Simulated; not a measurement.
# Ni4La2, a composed functional: a self-consistent calculation at fixed positions

Program: an electronic-structure code (development build), plane waves with its own PAW datasets. The cell is a known structure type with other elements put in, at an estimated volume. It was generated, and needn't be a real material.

## Input

Lengths are in Å, energies in eV and positions fractional. Keys for the starting density, mixing and convergence are left out.

```yaml
crystal:
  lattice:
    - [2.185924, 3.786129, 0.0]
    - [-2.185924, 3.786129, 0.0]
    - [0.0, 0.0, 5.327296]
  atoms:
    - { symbol: Ni, position: [0.3333, 0.3334, 0.25] }
    - { symbol: Ni, position: [0.6666, 0.6667, 0.75] }
    - { symbol: Ni, position: [0.0, 0.0, 0.0] }
    - { symbol: Ni, position: [0.0, 0.0, 0.5] }
    - { symbol: La, position: [0.3333, 0.3334, 0.75] }
    - { symbol: La, position: [0.6666, 0.6667, 0.25] }
kpoints:
  mp_grid: { grid: [3, 3, 2], shift: [0, 0, 0] }
magnetization:
  spin_polarized: false
scf:
  occupations: { method: fermi_dirac, width: 0.0726 }
hamiltonian:
  pseudopotentials: { kind: paw }
  xc: { preset: r2scan0, exx: 0.161 }
basis:
  ecutwfc: 500
```

## Result

The hybrid ran on the mesh above. Its free energy and density were then corrected to a 5×5×4 mesh, by adding the change that an r2SCAN run showed between the two meshes.

- Free energy: -35900.5696 eV per cell, -5983.4283 eV per atom (its zero depends on the PAW datasets)
- Valence electrons: 94
- k-points at the start of the run: 8
- Spin: not polarised

Electrons near each atom are the smooth valence density's integral over a sphere (radii in Å: Ni 1.38, La 1.40). The spheres may overlap, only waves up to 11 Å⁻¹ are summed, and the values aren't ionic charges.

| Atom | Electrons |
|---|---|
| Ni 1 | 18.11 |
| Ni 2 | 18.11 |
| Ni 3 | 17.72 |
| Ni 4 | 17.72 |
| La 5 | 8.60 |
| La 6 | 8.60 |

Long-wave Fourier components of the smooth valence density, as the integral over the cell of the density times exp(-iG·r), in electrons:

| h k l | d, Å | Re | Im |
|---|---|---|---|
| 0 1 0 | 3.786 | 9.40 | 0.01 |
| 1 0 0 | 3.786 | 9.40 | -0.01 |
| 1 1 0 | 3.786 | 9.42 | 0.00 |
| 0 1 1 | 3.086 | -16.8 | 0.01 |
| 0 1 -1 | 3.086 | 16.8 | -0.01 |
| 1 0 1 | 3.086 | -16.8 | -0.01 |
| 1 0 -1 | 3.086 | 16.8 | 0.01 |
| 1 1 1 | 3.086 | 16.8 | 0.00 |
| 1 1 -1 | 3.086 | -16.8 | 0.00 |
| 0 0 2 | 2.664 | -6.53 | 0.00 |
| 1 -1 0 | 2.186 | 48.9 | 0.02 |
| 1 2 0 | 2.186 | 48.9 | -0.01 |
| 2 1 0 | 2.186 | 48.9 | 0.01 |
| 0 1 2 | 2.179 | 35.7 | 0.00 |

This state isn't known to be the ground state. Spin polarisation was switched off, and a magnetic state may lie much lower.
